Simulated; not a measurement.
# Rb2Ru2Sn2, r2SCAN: a self-consistent calculation at fixed positions

Program: an electronic-structure code (development build), plane waves with its own PAW datasets. The cell is a known structure type with other elements put in, then strained and with its atoms displaced. It was generated, and needn't be a real material.

## Input

Lengths are in Å, energies in eV and positions fractional. Keys for the starting density, mixing and convergence are left out.

```yaml
crystal:
  lattice:
    - [5.232245, -0.043122, 0.035352]
    - [-2.653468, 4.327504, -0.08959]
    - [0.057931, -0.136073, 7.813753]
  atoms:
    - { symbol: Rb, position: [0.994698, 0.985797, 0.244688] }
    - { symbol: Rb, position: [0.017568, 0.01628, 0.745734] }
    - { symbol: Ru, position: [0.319593, 0.678253, 0.052784] }
    - { symbol: Ru, position: [0.665007, 0.391711, 0.559637] }
    - { symbol: Sn, position: [0.329378, 0.670708, 0.474012] }
    - { symbol: Sn, position: [0.675149, 0.343749, 0.96094] }
kpoints:
  mp_grid: { grid: [4, 4, 3], shift: [0.0, 0.0, 0.5] }
magnetization:
  spin_polarized: false
scf:
  occupations: { method: fermi_dirac }
  lower_state_search: "off"
hamiltonian:
  pseudopotentials: { kind: paw }
  xc: r2scan
basis:
  ecutwfc: 500
```

## Result

- Free energy: -30409.3382 eV per cell, -5068.2230 eV per atom (its zero depends on the PAW datasets)
- Energy extrapolated to zero smearing: -30409.2452 eV per cell
- Valence electrons: 78
- k-points at the start of the run: 26
- Spin: not polarised

Electrons near each atom are the smooth valence density's integral over a sphere (radii in Å: Rb 1.40, Ru 1.40, Sn 1.40). The spheres may overlap, only waves up to 11 Å⁻¹ are summed, and the values aren't ionic charges.

| Atom | Electrons |
|---|---|
| Rb 1 | 7.53 |
| Rb 2 | 7.54 |
| Ru 3 | 14.76 |
| Ru 4 | 14.78 |
| Sn 5 | 12.13 |
| Sn 6 | 12.14 |

Long-wave Fourier components of the smooth valence density, as its integral over the cell times exp(-iG·r), in electrons:

| h k l | d, Å | Re | Im |
|---|---|---|---|
| 0 0 1 | 7.810 | 0.06 | 1.63 |
| 1 -1 0 | 4.504 | -8.76 | -3.48 |
| 1 0 0 | 4.438 | -9.66 | -0.90 |
| 0 1 0 | 4.304 | -14.1 | 3.78 |
| 1 -1 1 | 3.952 | 5.69 | 4.48 |
| 0 0 2 | 3.905 | 25.0 | -8.05 |
| 1 0 -1 | 3.868 | 11.1 | -1.46 |
| 1 -1 -1 | 3.852 | -15.1 | 1.39 |
| 1 0 1 | 3.849 | -8.68 | -3.30 |
| 0 1 -1 | 3.825 | -7.50 | 2.66 |
| 0 1 1 | 3.716 | 13.2 | -1.80 |
| 1 -1 2 | 2.994 | -22.6 | 0.33 |
| 0 1 -2 | 2.942 | -26.3 | -0.59 |
| 1 0 -2 | 2.940 | -20.7 | -3.25 |

This state isn't known to be the ground state.
